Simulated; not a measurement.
# MoLaO2, a composed functional: a self-consistent calculation at fixed positions

Program: an electronic-structure code (development build), plane waves with its own PAW datasets. The cell is a known structure type with other elements put in, at an estimated volume. It was generated, and needn't be a real material.

## Input

Lengths are in Å, energies in eV and positions fractional. Keys for the starting density, mixing and convergence are left out.

```yaml
crystal:
  lattice:
    - [3.839339, 0.0, 0.0]
    - [-1.91967, 3.324968, 0.0]
    - [0.0, -2.216642, 5.713899]
  atoms:
    - { symbol: Mo, position: [0.0, 0.0, 0.0] }
    - { symbol: La, position: [0.5, 0.0, 0.5] }
    - { symbol: O, position: [0.108, 0.216, 0.324] }
    - { symbol: O, position: [0.892, 0.784, 0.676] }
kpoints:
  mp_grid: { grid: [6, 6, 3], shift: [0.0, 0.0, 0.0] }
magnetization:
  spin_polarized: false
scf:
  occupations: { method: fermi_dirac, width: 0.0172 }
  lower_state_search: "off"
hamiltonian:
  pseudopotentials: { kind: paw }
  xc: { exchange: { rpbe: 0.31, rpw86: 0.69 }, correlation: pbe }
basis:
  ecutwfc: 420
```

## Result

- Free energy: -12424.8430 eV per cell, -3106.2107 eV per atom (its zero depends on the PAW datasets)
- Energy extrapolated to zero smearing: -12424.8364 eV per cell
- Valence electrons: 37
- k-points at the start of the run: 34
- Spin: not polarised

Electrons near each atom are the smooth valence density's integral over a sphere (radii in Å: Mo 1.40, La 1.40, O 0.95). The spheres may overlap, only waves up to 11 Å⁻¹ are summed, and the values aren't ionic charges.

| Atom | Electrons |
|---|---|
| Mo 1 | 12.93 |
| La 2 | 8.30 |
| O 3 | 5.81 |
| O 4 | 5.81 |

Long-wave Fourier components of the smooth valence density, as its integral over the cell times exp(-iG·r), in electrons:

| h k l | d, Å | Re | Im |
|---|---|---|---|
| 0 0 1 | 5.714 | -1.19 | 0.00 |
| 1 0 0 | 3.264 | 10.8 | 0.00 |
| 1 -1 0 | 3.264 | 10.8 | 0.00 |
| 0 1 -1 | 3.264 | 10.8 | 0.00 |
| 1 0 -1 | 3.100 | 14.0 | 0.00 |
| 1 -1 1 | 3.100 | 14.0 | 0.00 |
| 0 1 0 | 3.100 | 14.0 | 0.00 |
| 0 0 2 | 2.857 | 6.15 | 0.00 |
| 1 0 1 | 2.627 | 2.18 | 0.00 |
| 1 -1 -1 | 2.627 | 2.18 | 0.00 |
| 0 1 -2 | 2.627 | 2.18 | 0.00 |
| 1 0 -2 | 2.387 | -4.03 | 0.00 |
| 0 1 1 | 2.387 | -4.03 | 0.00 |
| 1 -1 2 | 2.387 | -4.03 | 0.00 |

This state isn't known to be the ground state.
